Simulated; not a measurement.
# AlWO3, PBEsol with spin-orbit coupling: a self-consistent calculation at fixed positions

Program: an electronic-structure code (development build), plane waves with its own PAW datasets. The cell is a crystal's, with a point defect. It was generated, and needn't be a real material.

## Input

Lengths are in Å, energies in eV and positions fractional. Keys for the starting density, mixing and convergence are left out.

```yaml
crystal:
  lattice:
    - [-2.451355, 2.414264, 3.321953]
    - [2.428919, -2.440905, 3.325056]
    - [2.468206, 2.457756, -3.341613]
  atoms:
    - { symbol: Al, position: [0.99548, 0.995191, 0.990353] }
    - { symbol: W, position: [0.253035, 0.752391, 0.495706], spin: 1, spin_axis: [0.51134, 0.50918, -0.69229] }
    - { symbol: O, position: [0.640305, 0.136746, 0.027256] }
    - { symbol: O, position: [0.853729, 0.886583, 0.493851] }
    - { symbol: O, position: [0.112692, 0.620509, 0.967101] }
kpoints:
  mp_grid: { grid: [5, 5, 5], shift: [0.5, 0.5, 0.5] }
magnetization:
  noncollinear: true
  spin_orbit: true
scf:
  occupations: { method: fermi_dirac }
hamiltonian:
  pseudopotentials: { kind: paw_fr }
  xc: pbesol
basis:
  ecutwfc: 420
```

## Result

- Free energy: -12485.2408 eV per cell, -2497.0482 eV per atom (its zero depends on the PAW datasets)
- Energy extrapolated to zero smearing: -12485.1913 eV per cell
- Valence electrons: 35
- k-points at the start of the run: 125
- Spin: spinor wavefunctions
- Total spin moment of the cell: about (-0.3, 0.2, -0.9) μB

Electrons near each atom are the smooth valence density's integral over a sphere (radii in Å: Al 1.40, W 1.40, O 0.95). The spheres may overlap, only waves up to 11 Å⁻¹ are summed, and the values aren't ionic charges. The spin moments are the program's own, under a smooth weight round each atom that overlaps its neighbours', so an atom can show some of a neighbour's spin and they needn't add up to the total.

| Atom | Electrons | Spin moment (x, y, z), μB |
|---|---|---|
| Al 1 | 2.82 | 0.00, 0.00, -0.01 |
| W 2 | 12.32 | -0.19, 0.10, -0.54 |
| O 3 | 5.59 | -0.02, 0.01, -0.05 |
| O 4 | 5.57 | -0.01, 0.00, -0.04 |
| O 5 | 5.59 | -0.02, 0.02, -0.06 |

Long-wave Fourier components of the smooth valence density, as its integral over the cell times exp(-iG·r), in electrons:

| h k l | d, Å | Re | Im |
|---|---|---|---|
| 1 0 -1 | 3.955 | -2.58 | 4.53 |
| 0 1 -1 | 3.944 | -2.36 | -11.3 |
| 0 1 0 | 3.930 | 4.50 | 11.9 |
| 1 0 0 | 3.914 | 4.49 | -4.48 |
| 0 0 1 | 3.466 | -3.02 | -0.25 |
| 1 -1 0 | 3.442 | -12.3 | 0.93 |
| 1 1 -1 | 3.323 | -6.72 | 5.12 |
| 1 -1 -1 | 2.449 | -5.60 | -0.72 |
| 1 -1 1 | 2.436 | -5.23 | -0.94 |
| 1 1 -2 | 2.411 | 6.19 | 10.5 |
| 0 2 -1 | 2.392 | 4.15 | -11.4 |
| 2 0 -1 | 2.390 | 6.22 | -11.4 |
| 1 1 0 | 2.386 | 5.46 | 10.9 |
| 1 0 -2 | 2.089 | 0.45 | -3.20 |

This state isn't known to be the ground state.
